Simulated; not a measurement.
# Si4Dy2Au4, RPBE: a self-consistent calculation at fixed positions

Program: an electronic-structure code (development build), plane waves with its own PAW datasets. The cell is strained, with displaced atoms. It was generated, and needn't be a real material.

## Input

Lengths are in Å, energies in eV and positions fractional. Keys for the starting density, mixing and convergence are left out.

```yaml
crystal:
  lattice:
    - [-2.093028, 2.134455, 5.019628]
    - [4.239223, 0.012663, 0.016832]
    - [2.118354, 6.387992, -5.002714]
  atoms:
    - { symbol: Si, position: [0.10475, 0.435397, 0.302133] }
    - { symbol: Si, position: [0.583669, 0.373944, 0.822178] }
    - { symbol: Si, position: [0.422154, 0.615473, 0.1847] }
    - { symbol: Si, position: [0.927586, 0.594674, 0.66606] }
    - { symbol: Dy, position: [0.023686, 0.989061, 0.005904] }
    - { symbol: Dy, position: [0.463942, 0.923898, 0.494302] }
    - { symbol: Au, position: [0.072164, 0.259506, 0.613952] }
    - { symbol: Au, position: [0.604539, 0.253744, 0.104216] }
    - { symbol: Au, position: [0.389992, 0.766868, 0.876468] }
    - { symbol: Au, position: [0.880228, 0.740298, 0.378269] }
kpoints:
  mp_grid: { grid: [4, 5, 3], shift: [0.0, 0.5, 0.5] }
magnetization:
  spin_polarized: false
scf:
  occupations: { method: fermi_dirac }
  lower_state_search: "off"
hamiltonian:
  pseudopotentials: { kind: paw }
  xc: rpbe
basis:
  ecutwfc: 420
```

## Result

- Free energy: -76438.5710 eV per cell, -7643.8571 eV per atom (its zero depends on the PAW datasets)
- Energy extrapolated to zero smearing: -76437.7827 eV per cell
- Valence electrons: 132
- k-points at the start of the run: 31
- Spin: not polarised

Electrons near each atom are the smooth valence density's integral over a sphere (radii in Å: Si 1.40, Dy 1.40, Au 1.40). The spheres may overlap, only waves up to 11 Å⁻¹ are summed, and the values aren't ionic charges.

| Atom | Electrons |
|---|---|
| Si 1 | 3.70 |
| Si 2 | 3.75 |
| Si 3 | 3.82 |
| Si 4 | 4.24 |
| Dy 5 | 17.89 |
| Dy 6 | 17.91 |
| Au 7 | 18.27 |
| Au 8 | 18.18 |
| Au 9 | 18.14 |
| Au 10 | 18.18 |

Long-wave Fourier components of the smooth valence density, as its integral over the cell times exp(-iG·r), in electrons:

| h k l | d, Å | Re | Im |
|---|---|---|---|
| 0 0 1 | 7.835 | 0.58 | -0.71 |
| 1 0 0 | 5.277 | 1.16 | -3.16 |
| 1 0 -1 | 5.024 | -28.8 | -1.38 |
| 1 0 1 | 3.929 | 11.3 | -0.29 |
| 0 0 2 | 3.917 | 31.1 | 0.18 |
| 0 1 0 | 3.917 | 21.3 | 8.08 |
| 1 -1 -1 | 3.895 | 29.3 | -5.91 |
| 0 1 1 | 3.744 | 5.38 | -6.13 |
| 1 -1 0 | 3.717 | -4.53 | 1.12 |
| 1 0 -2 | 3.630 | -2.17 | 1.59 |
| 0 1 -1 | 3.304 | 2.16 | -6.80 |
| 1 -1 -2 | 3.296 | -3.05 | -0.93 |
| 0 1 2 | 3.014 | -18.9 | 4.34 |
| 1 -1 1 | 2.996 | -16.2 | -13.1 |

This state isn't known to be the ground state.
